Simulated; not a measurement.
# Cr2O3H2, PBE +U: a self-consistent calculation at fixed positions

Program: an electronic-structure code (development build), plane waves with its own PAW datasets. The cell is a crystal's, with a point defect. It was generated, and needn't be a real material.

## Input

Lengths are in Å, energies in eV and positions fractional. Keys for the starting density, mixing and convergence are left out.

```yaml
crystal:
  lattice:
    - [4.707944, -0.011324, 0.055023]
    - [-0.01001, 4.261743, 0.027985]
    - [0.033894, 0.019501, 2.92696]
  atoms:
    - { symbol: Cr, position: [0.990112, 0.25834, 0.986016] }
    - { symbol: Cr, position: [0.497888, 0.745487, 0.541596] }
    - { symbol: O, position: [0.380882, 0.515975, 0.037946] }
    - { symbol: O, position: [0.666808, 0.041863, 0.997847] }
    - { symbol: O, position: [0.172898, 0.970169, 0.528371] }
    - { symbol: H, position: [0.53713, 0.19875, 0.997238] }
    - { symbol: H, position: [0.029724, 0.801796, 0.507282] }
  symmetry: { detect: false, time_reversal: true }
kpoints:
  mp_grid: { grid: [4, 4, 6], shift: [0.5, 0.5, 0.5] }
magnetization:
  spin_polarized: true
scf:
  occupations: { method: fermi_dirac, width: 0.1481 }
  lower_state_search: "off"
hamiltonian:
  pseudopotentials: { kind: paw }
  xc: pbe
  hubbard:
    projectors: all-electron-ortho-atomic
    sites: [{ species: Cr, l: d, u_eff: 1.11 }]
total_charge: -2
basis:
  ecutwfc: 420
```

## Result

- Free energy: -8461.9316 eV per cell, -1208.8474 eV per atom (its zero depends on the PAW datasets)
- Energy extrapolated to zero smearing: -8461.8502 eV per cell
- Valence electrons: 50
- k-points at the start of the run: 48
- Spin: collinear
- Total spin moment of the cell: about -1.4 μB

Electrons near each atom are the smooth valence density's integral over a sphere (radii in Å: Cr 1.40, O 0.95, H 0.66). The spheres may overlap, only waves up to 11 Å⁻¹ are summed, and the values aren't ionic charges. The spin moments are the program's own, from other spheres that don't overlap.

| Atom | Electrons | Spin moment, μB |
|---|---|---|
| Cr 1 | 14.31 | -2.58 |
| Cr 2 | 15.06 | 1.62 |
| O 3 | 5.94 | 0.03 |
| O 4 | 6.18 | 0.00 |
| O 5 | 6.09 | -0.01 |
| H 6 | 1.31 | 0.00 |
| H 7 | 1.07 | 0.00 |

Long-wave Fourier components of the smooth valence density, as its integral over the cell times exp(-iG·r), in electrons:

| h k l | d, Å | Re | Im |
|---|---|---|---|
| 1 0 0 | 4.707 | -3.99 | -3.00 |
| 0 1 0 | 4.261 | 4.26 | 0.18 |
| 1 -1 0 | 3.167 | -0.14 | 20.7 |
| 1 1 0 | 3.151 | 6.03 | -15.0 |
| 0 0 1 | 2.926 | 4.48 | 3.08 |
| 1 0 1 | 2.511 | 8.75 | 4.54 |
| 1 0 -1 | 2.459 | 8.81 | 5.33 |
| 0 1 1 | 2.427 | -5.30 | -16.6 |
| 0 1 -1 | 2.397 | -2.36 | -19.5 |
| 2 0 0 | 2.353 | 12.8 | -1.62 |
| 1 1 1 | 2.172 | 2.74 | 7.64 |
| 1 -1 1 | 2.155 | -3.73 | 7.82 |
| 1 -1 -1 | 2.143 | -0.97 | 8.66 |
| 0 2 0 | 2.131 | -5.66 | -0.81 |

This state isn't known to be the ground state.
